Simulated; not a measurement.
# Si2N4Li6, r2SCAN: a self-consistent calculation at fixed positions

Program: an electronic-structure code (development build), plane waves with its own PAW datasets. The cell is a known structure type with other elements put in, at an estimated volume. It was generated, and needn't be a real material.

## Input

Lengths are in Å, energies in eV and positions fractional. Keys for the starting density, mixing and convergence are left out.

```yaml
crystal:
  lattice:
    - [4.827087, 0.0, 0.0]
    - [0.0, 4.827087, 0.0]
    - [0.0, 0.0, 5.46713]
  atoms:
    - { symbol: Si, position: [0.0, 0.0, 0.0] }
    - { symbol: Si, position: [0.5, 0.5, 0.5] }
    - { symbol: "N", position: [0.2962, 0.2962, 0.5] }
    - { symbol: "N", position: [0.2038, 0.7962, 0.0] }
    - { symbol: "N", position: [0.7038, 0.7038, 0.5] }
    - { symbol: "N", position: [0.7962, 0.2038, 0.0] }
    - { symbol: Li, position: [0.0, 0.5, 0.25] }
    - { symbol: Li, position: [0.0, 0.5, 0.75] }
    - { symbol: Li, position: [0.5, 0.0, 0.25] }
    - { symbol: Li, position: [0.5, 0.0, 0.75] }
    - { symbol: Li, position: [0.0, 0.0, 0.5] }
    - { symbol: Li, position: [0.5, 0.5, 0.0] }
kpoints:
  mp_grid: { grid: [4, 4, 4], shift: [0.0, 0.0, 0.0] }
magnetization:
  spin_polarized: false
scf:
  occupations: { method: fermi_dirac }
  lower_state_search: "off"
hamiltonian:
  pseudopotentials: { kind: paw }
  xc: r2scan
basis:
  ecutwfc: 500
```

## Result

- Free energy: -4046.5255 eV per cell, -337.2105 eV per atom (its zero depends on the PAW datasets)
- Energy extrapolated to zero smearing: -4046.4459 eV per cell
- Valence electrons: 46
- k-points at the start of the run: 18
- Spin: not polarised

Electrons near each atom are the smooth valence density's integral over a sphere (radii in Å: Si 1.40, N 1.02, Li 1.40). The spheres may overlap, only waves up to 11 Å⁻¹ are summed, and the values aren't ionic charges.

| Atom | Electrons |
|---|---|
| Si 1 | 7.03 |
| Si 2 | 7.03 |
| N 3 | 5.26 |
| N 4 | 5.26 |
| N 5 | 5.26 |
| N 6 | 5.26 |
| Li 7 | 3.08 |
| Li 8 | 3.08 |
| Li 9 | 3.08 |
| Li 10 | 3.08 |
| Li 11 | 3.12 |
| Li 12 | 3.12 |

Long-wave Fourier components of the smooth valence density, as its integral over the cell times exp(-iG·r), in electrons:

| h k l | d, Å | Re | Im |
|---|---|---|---|
| 0 1 1 | 3.619 | 3.74 | 0.00 |
| 0 1 -1 | 3.619 | 3.74 | 0.00 |
| 1 0 1 | 3.619 | 3.74 | 0.00 |
| 1 0 -1 | 3.619 | 3.74 | 0.00 |
| 1 1 0 | 3.413 | 0.10 | 0.00 |
| 1 -1 0 | 3.413 | 0.10 | 0.00 |
| 1 1 1 | 2.895 | 12.9 | 0.00 |
| 1 1 -1 | 2.895 | 12.9 | 0.00 |
| 1 -1 1 | 2.895 | -12.9 | 0.00 |
| 1 -1 -1 | 2.895 | -12.9 | 0.00 |
| 0 0 2 | 2.734 | 11.1 | 0.00 |
| 0 2 0 | 2.413 | 1.38 | 0.00 |
| 2 0 0 | 2.413 | 1.38 | 0.00 |
| 1 2 0 | 2.159 | 5.33 | 0.00 |

This state isn't known to be the ground state.
